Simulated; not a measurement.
# F6K2Ir, r2SCAN: a self-consistent calculation at fixed positions

Program: an electronic-structure code (development build), plane waves with its own PAW datasets. The cell matches entry 1531415 of the Crystallography Open Database, at 1.049 times its volume per atom.

## Input

Lengths are in Å, energies in eV and positions fractional. Keys for the starting density, mixing and convergence are left out.

```yaml
crystal:
  lattice:
    - [5.881147, 0.0, 0.0]
    - [-2.940574, 5.093225, 0.0]
    - [0.0, 0.0, 4.72479]
  atoms:
    - { symbol: F, position: [0.1626, 0.8374, 0.226] }
    - { symbol: F, position: [0.1626, 0.3252, 0.226] }
    - { symbol: F, position: [0.6748, 0.8374, 0.226] }
    - { symbol: F, position: [0.8374, 0.1626, 0.774] }
    - { symbol: F, position: [0.3252, 0.1626, 0.774] }
    - { symbol: F, position: [0.8374, 0.6748, 0.774] }
    - { symbol: K, position: [0.3333, 0.6667, 0.7088] }
    - { symbol: K, position: [0.6667, 0.3333, 0.2912] }
    - { symbol: Ir, position: [0.0, 0.0, 0.0] }
kpoints:
  mp_grid: { grid: [4, 4, 4], shift: [0.0, 0.0, 0.5] }
magnetization:
  spin_polarized: false
scf:
  occupations: { method: fermi_dirac }
  lower_state_search: "off"
hamiltonian:
  pseudopotentials: { kind: paw }
  xc: r2scan
basis:
  ecutwfc: 500
```

## Result

- Free energy: -19896.4480 eV per cell, -2210.7164 eV per atom (its zero depends on the PAW datasets)
- Energy extrapolated to zero smearing: -19896.3208 eV per cell
- Valence electrons: 77
- k-points at the start of the run: 20
- Spin: not polarised

Electrons near each atom are the smooth valence density's integral over a sphere (radii in Å: F 0.96, K 1.40, Ir 1.40). The spheres may overlap, only waves up to 11 Å⁻¹ are summed, and the values aren't ionic charges.

| Atom | Electrons |
|---|---|
| F 1 | 6.72 |
| F 2 | 6.72 |
| F 3 | 6.72 |
| F 4 | 6.72 |
| F 5 | 6.72 |
| F 6 | 6.72 |
| K 7 | 7.79 |
| K 8 | 7.79 |
| Ir 9 | 16.29 |

Long-wave Fourier components of the smooth valence density, as its integral over the cell times exp(-iG·r), in electrons:

| h k l | d, Å | Re | Im |
|---|---|---|---|
| 1 0 0 | 5.093 | 14.2 | 0.00 |
| 0 1 0 | 5.093 | 14.2 | 0.00 |
| 1 -1 0 | 5.093 | 14.2 | 0.00 |
| 0 0 1 | 4.725 | 15.4 | 0.00 |
| 0 1 1 | 3.464 | 13.3 | 0.00 |
| 0 1 -1 | 3.464 | 13.4 | 0.00 |
| 1 0 1 | 3.464 | 13.4 | 0.00 |
| 1 0 -1 | 3.464 | 13.3 | 0.00 |
| 1 -1 1 | 3.464 | 13.3 | 0.00 |
| 1 -1 -1 | 3.464 | 13.4 | 0.00 |
| 1 1 0 | 2.941 | 8.62 | 0.00 |
| 2 -1 0 | 2.941 | 8.62 | 0.00 |
| 1 -2 0 | 2.941 | 8.62 | 0.00 |
| 2 0 0 | 2.547 | -10.9 | 0.00 |

This state isn't known to be the ground state.
